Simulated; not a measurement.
# HgAg2I4, PBE: a self-consistent calculation at fixed positions

Program: an electronic-structure code (development build), plane waves with its own PAW datasets. The cell is strained, with displaced atoms. It was generated, and needn't be a real material.

## Input

Lengths are in Å, energies in eV and positions fractional. Keys for the starting density, mixing and convergence are left out.

```yaml
crystal:
  lattice:
    - [-0.134218, 6.480538, 0.152172]
    - [6.523428, -0.134218, 0.000166]
    - [3.194439, 3.021, -6.364379]
  atoms:
    - { symbol: Hg, position: [0.000275, 0.991576, 0.007329] }
    - { symbol: Ag, position: [0.503536, 0.513484, 0.975919] }
    - { symbol: I, position: [0.363438, 0.391991, 0.74387] }
    - { symbol: I, position: [0.599894, 0.124801, 0.283473] }
    - { symbol: I, position: [0.905237, 0.898708, 0.721154] }
    - { symbol: I, position: [0.128202, 0.636941, 0.256136] }
    - { symbol: Ag, position: [0.755245, 0.257089, 0.48007] }
kpoints:
  mp_grid: { grid: [3, 3, 3], shift: [0.0, 0.5, 0.0] }
magnetization:
  spin_polarized: false
scf:
  occupations: { method: cold, width: 0.0139 }
  lower_state_search: "off"
hamiltonian:
  pseudopotentials: { kind: paw }
  xc: pbe
basis:
  ecutwfc: 420
```

## Result

- Free energy: -59047.7403 eV per cell, -8435.3915 eV per atom (its zero depends on the PAW datasets)
- Energy extrapolated to zero smearing: -59047.7403 eV per cell
- Valence electrons: 126
- k-points at the start of the run: 14
- Spin: not polarised

Electrons near each atom are the smooth valence density's integral over a sphere (radii in Å: Hg 1.40, Ag 1.40, I 1.40). The spheres may overlap, only waves up to 11 Å⁻¹ are summed, and the values aren't ionic charges.

| Atom | Electrons |
|---|---|
| Hg 1 | 18.51 |
| Ag 2 | 17.96 |
| I 3 | 15.10 |
| I 4 | 15.13 |
| I 5 | 15.08 |
| I 6 | 15.09 |
| Ag 7 | 18.10 |

Long-wave Fourier components of the smooth valence density, as its integral over the cell times exp(-iG·r), in electrons:

| h k l | d, Å | Re | Im |
|---|---|---|---|
| 0 0 1 | 6.435 | 10.7 | -0.29 |
| 1 0 0 | 5.894 | 1.88 | 12.4 |
| 0 1 0 | 5.819 | 0.98 | -14.2 |
| 0 1 1 | 5.812 | -2.72 | 15.8 |
| 1 0 1 | 5.675 | 3.28 | -18.3 |
| 1 -1 0 | 4.691 | 15.9 | -1.08 |
| 1 1 1 | 4.501 | 15.8 | -0.38 |
| 1 -1 -1 | 3.852 | 48.4 | -50.3 |
| 1 1 0 | 3.748 | 46.9 | 44.9 |
| 1 -1 1 | 3.732 | 39.0 | 50.7 |
| 1 0 -1 | 3.656 | -2.49 | -15.9 |
| 1 1 2 | 3.631 | 38.0 | -41.4 |
| 0 1 -1 | 3.586 | -1.32 | 19.3 |
| 0 1 2 | 3.581 | 8.08 | -17.7 |

This state isn't known to be the ground state.
